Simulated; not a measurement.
# Se4Cl4Hg6, PBE: a self-consistent calculation at fixed positions

Program: an electronic-structure code (development build), plane waves with its own PAW datasets. The cell matches entry 1538505 of the Crystallography Open Database, at 1.030 times its volume per atom.

## Input

Lengths are in Å, energies in eV and positions fractional. Keys for the starting density, mixing and convergence are left out.

```yaml
crystal:
  lattice:
    - [-4.575499, 4.575499, 4.575499]
    - [4.575499, -4.575499, 4.575499]
    - [4.575499, 4.575499, -4.575499]
  atoms:
    - { symbol: Se, position: [0.548, 0.548, 0.548] }
    - { symbol: Se, position: [0.5, 0.0, 0.952] }
    - { symbol: Se, position: [0.952, 0.5, 0.0] }
    - { symbol: Se, position: [0.0, 0.952, 0.5] }
    - { symbol: Cl, position: [0.028, 0.028, 0.028] }
    - { symbol: Cl, position: [0.5, 0.0, 0.472] }
    - { symbol: Cl, position: [0.472, 0.5, 0.0] }
    - { symbol: Cl, position: [0.0, 0.472, 0.5] }
    - { symbol: Hg, position: [0.25, 0.555, 0.305] }
    - { symbol: Hg, position: [0.75, 0.945, 0.195] }
    - { symbol: Hg, position: [0.305, 0.25, 0.555] }
    - { symbol: Hg, position: [0.195, 0.75, 0.945] }
    - { symbol: Hg, position: [0.555, 0.305, 0.25] }
    - { symbol: Hg, position: [0.945, 0.195, 0.75] }
kpoints:
  mp_grid: { grid: [3, 3, 3], shift: [0.5, 0.5, 0.5] }
magnetization:
  spin_polarized: false
scf:
  occupations: { method: fermi_dirac }
  lower_state_search: "off"
hamiltonian:
  pseudopotentials: { kind: paw }
  xc: pbe
basis:
  ecutwfc: 420
```

## Result

- Free energy: -109081.1256 eV per cell, -7791.5090 eV per atom (its zero depends on the PAW datasets)
- Energy extrapolated to zero smearing: -109081.1256 eV per cell
- Valence electrons: 212
- k-points at the start of the run: 4
- Spin: not polarised

Electrons near each atom are the smooth valence density's integral over a sphere (radii in Å: Se 1.40, Cl 1.28, Hg 1.40). The spheres may overlap, only waves up to 11 Å⁻¹ are summed, and the values aren't ionic charges.

| Atom | Electrons |
|---|---|
| Se 1 | 15.02 |
| Se 2 | 15.02 |
| Se 3 | 15.02 |
| Se 4 | 15.02 |
| Cl 5 | 6.16 |
| Cl 6 | 6.16 |
| Cl 7 | 6.16 |
| Cl 8 | 6.16 |
| Hg 9 | 18.55 |
| Hg 10 | 18.55 |
| Hg 11 | 18.55 |
| Hg 12 | 18.55 |
| Hg 13 | 18.55 |
| Hg 14 | 18.55 |

Long-wave Fourier components of the smooth valence density, as its integral over the cell times exp(-iG·r), in electrons:

| h k l | d, Å | Re | Im |
|---|---|---|---|
| 1 0 -1 | 6.471 | 0.00 | -15.0 |
| 1 -1 0 | 6.471 | 0.00 | 15.0 |
| 0 0 1 | 6.471 | 0.00 | -15.0 |
| 0 1 0 | 6.471 | 0.00 | -15.0 |
| 0 1 -1 | 6.471 | 0.00 | 15.0 |
| 1 0 0 | 6.471 | 0.00 | -15.0 |
| 1 1 -1 | 4.575 | -54.5 | 0.00 |
| 1 -1 1 | 4.575 | -54.5 | 0.00 |
| 1 -1 -1 | 4.575 | -54.5 | 0.00 |
| 1 0 -2 | 3.736 | -16.0 | -28.6 |
| 1 -2 0 | 3.736 | 16.0 | 28.6 |
| 1 -2 1 | 3.736 | -16.0 | -28.6 |
| 2 -1 0 | 3.736 | -16.0 | 28.6 |
| 2 -1 -1 | 3.736 | -16.0 | 28.6 |

This state isn't known to be the ground state.
